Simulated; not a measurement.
# Y2Co, PBE: a self-consistent calculation at fixed positions

Program: an electronic-structure code (development build), plane waves with its own PAW datasets. The cell is a known structure type with other elements put in, then strained and with its atoms displaced. It was generated, and needn't be a real material.

## Input

Lengths are in Å, energies in eV and positions fractional. Keys for the starting density, mixing and convergence are left out.

```yaml
crystal:
  lattice:
    - [-0.050632, 3.730483, 0.06694]
    - [3.761803, -0.050632, -0.038812]
    - [1.919469, 1.729743, -6.103434]
  atoms:
    - { symbol: "Y", position: [0.358855, 0.310084, 0.321006] }
    - { symbol: "Y", position: [0.627085, 0.63776, 0.692728] }
    - { symbol: Co, position: [0.03259, 0.917286, 0.012342] }
kpoints:
  mp_grid: { grid: [5, 5, 3], shift: [0.5, 0.0, 0.5] }
magnetization:
  spin_polarized: false
scf:
  occupations: { method: fermi_dirac }
  lower_state_search: "off"
hamiltonian:
  pseudopotentials: { kind: paw }
  xc: pbe
basis:
  ecutwfc: 420
```

## Result

- Free energy: -12822.2991 eV per cell, -4274.0997 eV per atom (its zero depends on the PAW datasets)
- Energy extrapolated to zero smearing: -12822.1829 eV per cell
- Valence electrons: 39
- k-points at the start of the run: 38
- Spin: not polarised

Electrons near each atom are the smooth valence density's integral over a sphere (radii in Å: Y 1.40, Co 1.39). The spheres may overlap, only waves up to 11 Å⁻¹ are summed, and the values aren't ionic charges.

| Atom | Electrons |
|---|---|
| Y 1 | 8.80 |
| Y 2 | 8.81 |
| Co 3 | 16.12 |

Long-wave Fourier components of the smooth valence density, as its integral over the cell times exp(-iG·r), in electrons:

| h k l | d, Å | Re | Im |
|---|---|---|---|
| 0 0 1 | 6.114 | 8.75 | -0.92 |
| 0 1 1 | 3.615 | 5.09 | 5.03 |
| 1 0 0 | 3.602 | 5.11 | -3.19 |
| 0 1 0 | 3.574 | 5.53 | 5.77 |
| 1 0 1 | 3.531 | 7.81 | -3.81 |
| 0 0 2 | 3.057 | 5.19 | -1.33 |
| 1 0 -1 | 2.801 | 21.0 | -0.75 |
| 0 1 2 | 2.792 | 20.5 | 5.03 |
| 0 1 -1 | 2.736 | 18.8 | 8.61 |
| 1 0 2 | 2.703 | 20.2 | -4.56 |
| 1 -1 0 | 2.683 | 17.7 | -8.90 |
| 1 1 1 | 2.613 | 19.9 | 4.17 |
| 1 -1 -1 | 2.494 | 7.20 | -6.64 |
| 1 -1 1 | 2.422 | 3.32 | -7.20 |

This state isn't known to be the ground state.
